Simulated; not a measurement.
# La6I6Ru2, PBE: a self-consistent calculation at fixed positions

Program: an electronic-structure code (development build), plane waves with its own PAW datasets. The cell is strained, with displaced atoms. It was generated, and needn't be a real material.

## Input

Lengths are in Å, energies in eV and positions fractional. Keys for the starting density, mixing and convergence are left out.

```yaml
crystal:
  lattice:
    - [9.56112371, 0.10578405, -0.01622836]
    - [0.04921682, 4.47675974, 0.00638054]
    - [-0.78451976, 0.00986922, 13.08029114]
  atoms:
    - { symbol: La, position: [0.0927782, 0.24732694, 0.88988872] }
    - { symbol: La, position: [0.90567947, 0.75277341, 0.10902324] }
    - { symbol: La, position: [0.11762927, 0.24849743, 0.33724863] }
    - { symbol: La, position: [0.88251321, 0.74966967, 0.6624696] }
    - { symbol: La, position: [0.31918679, 0.75121135, 0.12228] }
    - { symbol: La, position: [0.6797676, 0.25240423, 0.87756812] }
    - { symbol: I, position: [0.39141015, 0.74847359, 0.86301131] }
    - { symbol: I, position: [0.60622851, 0.25186934, 0.14061354] }
    - { symbol: I, position: [0.37641782, 0.75286575, 0.38166223] }
    - { symbol: I, position: [0.62825425, 0.24981697, 0.61797105] }
    - { symbol: I, position: [0.1369494, 0.2479104, 0.61682475] }
    - { symbol: I, position: [0.8623407, 0.75358813, 0.37859368] }
    - { symbol: Ru, position: [0.1178406, 0.24375988, 0.12776008] }
    - { symbol: Ru, position: [0.88269335, 0.74886978, 0.87590487] }
kpoints:
  mp_grid: { grid: [2, 4, 2], shift: [0.0, 0.0, 0.5] }
magnetization:
  spin_polarized: false
scf:
  occupations: { method: fermi_dirac }
  lower_state_search: "off"
hamiltonian:
  pseudopotentials: { kind: paw }
  xc: pbe
basis:
  ecutwfc: 420
```

## Result

- Free energy: -94350.5713 eV per cell, -6739.3265 eV per atom (its zero depends on the PAW datasets)
- Energy extrapolated to zero smearing: -94350.4480 eV per cell
- Valence electrons: 200
- k-points at the start of the run: 8
- Spin: not polarised

Electrons near each atom are the smooth valence density's integral over a sphere (radii in Å: La 1.40, I 1.40, Ru 1.40). The spheres may overlap, only waves up to 11 Å⁻¹ are summed, and the values aren't ionic charges.

| Atom | Electrons |
|---|---|
| La 1 | 8.19 |
| La 2 | 8.19 |
| La 3 | 8.22 |
| La 4 | 8.20 |
| La 5 | 8.20 |
| La 6 | 8.20 |
| I 7 | 15.11 |
| I 8 | 15.11 |
| I 9 | 15.11 |
| I 10 | 15.11 |
| I 11 | 15.11 |
| I 12 | 15.11 |
| Ru 13 | 15.17 |
| Ru 14 | 15.16 |

Long-wave Fourier components of the smooth valence density, as its integral over the cell times exp(-iG·r), in electrons:

| h k l | d, Å | Re | Im |
|---|---|---|---|
| 0 0 1 | 13.079 | 14.7 | -0.82 |
| 1 0 0 | 9.541 | 18.2 | 0.20 |
| 1 0 -1 | 7.945 | 14.5 | -0.38 |
| 1 0 1 | 7.492 | -13.2 | 0.09 |
| 0 0 2 | 6.539 | -4.67 | 0.21 |
| 1 0 -2 | 5.556 | -0.76 | -0.19 |
| 1 0 2 | 5.245 | 1.26 | -0.64 |
| 2 0 0 | 4.771 | 1.65 | 0.07 |
| 2 0 -1 | 4.573 | 4.62 | 1.35 |
| 0 1 0 | 4.476 | 1.08 | 0.00 |
| 2 0 1 | 4.396 | 6.89 | 0.21 |
| 0 0 3 | 4.360 | -10.5 | 2.12 |
| 0 1 1 | 4.239 | 3.02 | -0.06 |
| 0 1 -1 | 4.231 | -3.63 | 1.53 |

This state isn't known to be the ground state.
